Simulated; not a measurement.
# Ni4H4Sn4Ce4, r2SCAN: a self-consistent calculation at fixed positions

Program: an electronic-structure code (development build), plane waves with its own PAW datasets. The cell is strained, with displaced atoms. It was generated, and needn't be a real material.

## Input

Lengths are in Å, energies in eV and positions fractional. Keys for the starting density, mixing and convergence are left out.

```yaml
crystal:
  lattice:
    - [7.31227, 0.002581, 0.025924]
    - [0.003011, 8.566934, 0.013608]
    - [0.015752, 0.007086, 4.436456]
  atoms:
    - { symbol: Ni, position: [0.767906, 0.887025, 0.242139] }
    - { symbol: Ni, position: [0.246177, 0.087127, 0.737536] }
    - { symbol: Ni, position: [0.735302, 0.391561, 0.732678] }
    - { symbol: Ni, position: [0.305161, 0.611678, 0.254873] }
    - { symbol: H, position: [0.442783, 0.080851, 0.771497] }
    - { symbol: H, position: [0.578952, 0.917284, 0.24657] }
    - { symbol: H, position: [0.101241, 0.556617, 0.296673] }
    - { symbol: H, position: [0.936474, 0.444561, 0.738701] }
    - { symbol: Sn, position: [0.677061, 0.582876, 0.313986] }
    - { symbol: Sn, position: [0.311668, 0.451103, 0.79248] }
    - { symbol: Sn, position: [0.83375, 0.069547, 0.713619] }
    - { symbol: Sn, position: [0.145883, 0.916821, 0.286475] }
    - { symbol: Ce, position: [0.993005, 0.283609, 0.228674] }
    - { symbol: Ce, position: [0.996522, 0.693986, 0.727991] }
    - { symbol: Ce, position: [0.495025, 0.801491, 0.673762] }
    - { symbol: Ce, position: [0.50135, 0.19399, 0.139724] }
kpoints:
  mp_grid: { grid: [3, 2, 4], shift: [0.0, 0.5, 0.0] }
magnetization:
  spin_polarized: false
scf:
  occupations: { method: gaussian, width: 0.2065 }
  lower_state_search: standard
hamiltonian:
  pseudopotentials: { kind: paw }
  xc: r2scan
basis:
  ecutwfc: 500
```

## Result

- Free energy: -73964.1658 eV per cell, -4622.7604 eV per atom (its zero depends on the PAW datasets)
- Energy extrapolated to zero smearing: -73963.9235 eV per cell
- Valence electrons: 180
- k-points at the start of the run: 12
- Spin: not polarised

Electrons near each atom are the smooth valence density's integral over a sphere (radii in Å: Ni 1.38, H 0.66, Sn 1.40, Ce 1.40). The spheres may overlap, only waves up to 11 Å⁻¹ are summed, and the values aren't ionic charges.

| Atom | Electrons |
|---|---|
| Ni 1 | 17.93 |
| Ni 2 | 17.81 |
| Ni 3 | 17.74 |
| Ni 4 | 17.83 |
| H 5 | 0.82 |
| H 6 | 0.80 |
| H 7 | 0.69 |
| H 8 | 0.72 |
| Sn 9 | 12.45 |
| Sn 10 | 12.39 |
| Sn 11 | 12.38 |
| Sn 12 | 12.40 |
| Ce 13 | 9.30 |
| Ce 14 | 9.37 |
| Ce 15 | 9.37 |
| Ce 16 | 9.35 |

Long-wave Fourier components of the smooth valence density, as its integral over the cell times exp(-iG·r), in electrons:

| h k l | d, Å | Re | Im |
|---|---|---|---|
| 0 1 0 | 8.567 | 1.62 | 5.79 |
| 1 0 0 | 7.312 | -1.51 | 1.73 |
| 1 1 0 | 5.564 | 15.8 | -2.44 |
| 1 -1 0 | 5.560 | 11.8 | 2.08 |
| 0 0 1 | 4.436 | -7.77 | 1.34 |
| 0 2 0 | 4.283 | 20.0 | -2.61 |
| 0 1 1 | 3.945 | 31.4 | -10.3 |
| 0 1 -1 | 3.934 | -33.2 | -9.55 |
| 1 0 1 | 3.805 | -0.73 | -3.94 |
| 1 0 -1 | 3.781 | -5.09 | -6.17 |
| 1 2 0 | 3.697 | -31.9 | 1.22 |
| 1 -2 0 | 3.695 | 31.5 | -12.4 |
| 2 0 0 | 3.656 | -49.3 | 8.34 |
| 1 1 1 | 3.481 | 10.7 | 9.91 |

This state isn't known to be the ground state.
